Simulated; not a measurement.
# Ta2Bi2, HSE06 with spin-orbit coupling: a self-consistent calculation at fixed positions

Program: an electronic-structure code (development build), plane waves with its own PAW datasets. The cell is a known structure type with other elements put in, at an estimated volume. It was generated, and needn't be a real material.

## Input

Lengths are in Å, energies in eV and positions fractional. Keys for the starting density, mixing and convergence are left out.

```yaml
crystal:
  lattice:
    - [3.812856, 0.0, 0.0]
    - [-1.906428, 3.302035, 0.0]
    - [0.0, 0.0, 6.596468]
  atoms:
    - { symbol: Ta, position: [0.0, 0.0, 0.0] }
    - { symbol: Ta, position: [0.0, 0.0, 0.5] }
    - { symbol: Bi, position: [0.33333, 0.66667, 0.25] }
    - { symbol: Bi, position: [0.66666, 0.33333, 0.75] }
kpoints:
  mp_grid: { grid: [3, 3, 2], shift: [0, 0, 0] }
magnetization:
  noncollinear: true
  spin_orbit: true
scf:
  occupations: { method: fermi_dirac, width: 0.0723 }
hamiltonian:
  pseudopotentials: { kind: paw_fr }
  xc: hse06
basis:
  ecutwfc: 420
```

## Result

The hybrid ran on the mesh above. Its free energy and density were then corrected to a 5×5×3 mesh, by adding the change that a PBE run showed between the two meshes.

- Free energy: -44697.7336 eV per cell, -11174.4334 eV per atom (its zero depends on the PAW datasets)
- Valence electrons: 56
- k-points at the start of the run: 6
- Spin: spinor wavefunctions, with every site's spin moment under 0.01 μB

Electrons near each atom are the smooth valence density's integral over a sphere (radii in Å: Ta 1.40, Bi 1.40). The spheres may overlap, only waves up to 11 Å⁻¹ are summed, and the values aren't ionic charges.

| Atom | Electrons |
|---|---|
| Ta 1 | 11.31 |
| Ta 2 | 11.31 |
| Bi 3 | 13.39 |
| Bi 4 | 13.39 |

Long-wave Fourier components of the smooth valence density, as its integral over the cell times exp(-iG·r), in electrons:

| h k l | d, Å | Re | Im |
|---|---|---|---|
| 0 1 0 | 3.302 | 5.83 | 0.00 |
| 1 0 0 | 3.302 | 5.83 | 0.00 |
| 1 -1 0 | 3.302 | 5.83 | 0.00 |
| 0 0 2 | 3.298 | -3.07 | 0.00 |
| 0 1 1 | 2.953 | 13.4 | 0.00 |
| 0 1 -1 | 2.953 | -13.4 | 0.00 |
| 1 0 1 | 2.953 | -13.4 | 0.00 |
| 1 0 -1 | 2.953 | 13.4 | 0.00 |
| 1 -1 1 | 2.953 | 13.4 | 0.00 |
| 1 -1 -1 | 2.953 | -13.4 | 0.00 |
| 0 1 2 | 2.333 | 14.7 | 0.00 |
| 0 1 -2 | 2.333 | 14.7 | 0.00 |
| 1 0 2 | 2.333 | 14.7 | 0.00 |
| 1 0 -2 | 2.333 | 14.7 | 0.00 |

This state isn't known to be the ground state.
